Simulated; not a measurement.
# Ag3Cd6Au3, LDA: a self-consistent calculation at fixed positions

Program: an electronic-structure code (development build), plane waves with its own PAW datasets. The cell is a slab in vacuum. It was generated, and needn't be a real material.

## Input

Lengths are in Å, energies in eV and positions fractional. Keys for the starting density, mixing and convergence are left out.

```yaml
crystal:
  lattice:
    - [4.645618, 0.0, 0.0]
    - [-2.39998, 4.09694, 0.0]
    - [0.0, 0.0, 27.14250135]
  atoms:
    - { symbol: Ag, position: [0.23764, 0.82694, 0.39226276] }
    - { symbol: Ag, position: [0.567752, 0.475049, 0.52265295] }
    - { symbol: Ag, position: [0.868274, 0.191125, 0.65972034] }
    - { symbol: Cd, position: [0.520666, 0.46336, 0.41757899] }
    - { symbol: Cd, position: [0.883462, 0.162418, 0.55964095] }
    - { symbol: Cd, position: [0.22415, 0.836226, 0.686838] }
    - { symbol: Cd, position: [0.896138, 0.195105, 0.34750464] }
    - { symbol: Cd, position: [0.198951, 0.802856, 0.48548497] }
    - { symbol: Cd, position: [0.569624, 0.548006, 0.62419742] }
    - { symbol: Au, position: [0.535155, 0.430594, 0.313162] }
    - { symbol: Au, position: [0.824935, 0.133394, 0.45512699] }
    - { symbol: Au, position: [0.217858, 0.836908, 0.58999544] }
kpoints:
  mp_grid: { grid: [5, 5, 1], shift: [0.5, 0.0, 0.0] }
magnetization:
  spin_polarized: false
scf:
  occupations: { method: methfessel_paxton, width: 0.0973 }
  lower_state_search: "off"
hamiltonian:
  pseudopotentials: { kind: paw }
  xc: lda
efield:
  axis: 3
  dipole_correction: true
basis:
  ecutwfc: 420
```

## Result

- Free energy: -109674.3579 eV per cell, -9139.5298 eV per atom (its zero depends on the PAW datasets)
- Energy extrapolated to zero smearing: -109674.3561 eV per cell
- Valence electrons: 234
- k-points at the start of the run: 13
- Spin: not polarised

Electrons near each atom are the smooth valence density's integral over a sphere (radii in Å: Ag 1.40, Cd 1.40, Au 1.40). The spheres may overlap, only waves up to 11 Å⁻¹ are summed, and the values aren't ionic charges.

| Atom | Electrons |
|---|---|
| Ag 1 | 18.16 |
| Ag 2 | 18.13 |
| Ag 3 | 18.12 |
| Cd 4 | 18.87 |
| Cd 5 | 18.88 |
| Cd 6 | 18.78 |
| Cd 7 | 18.78 |
| Cd 8 | 18.95 |
| Cd 9 | 18.85 |
| Au 10 | 17.74 |
| Au 11 | 17.91 |
| Au 12 | 17.95 |

Long-wave Fourier components of the smooth valence density, as the integral over the cell of the density times exp(-iG·r), in electrons:

| h k l | d, Å | Re | Im |
|---|---|---|---|
| 0 0 1 | 27.142 | -174 | 5.91 |
| 0 0 2 | 13.571 | 47.9 | -5.63 |
| 0 0 3 | 9.047 | 38.8 | -0.72 |
| 0 0 4 | 6.786 | -39.2 | 6.96 |
| 0 0 5 | 5.428 | -3.80 | -7.31 |
| 0 0 6 | 4.524 | 23.4 | 2.14 |
| 0 1 0 | 4.097 | -1.94 | -6.38 |
| 1 -1 0 | 4.074 | -13.0 | -4.88 |
| 0 1 1 | 4.051 | -17.3 | 16.6 |
| 0 1 -1 | 4.051 | 19.0 | -11.6 |
| 1 -1 1 | 4.029 | 8.72 | -11.2 |
| 1 -1 -1 | 4.029 | 9.51 | 16.6 |
| 1 0 0 | 4.008 | -5.12 | 2.50 |
| 1 0 1 | 3.966 | 11.2 | 9.09 |

This state isn't known to be the ground state.
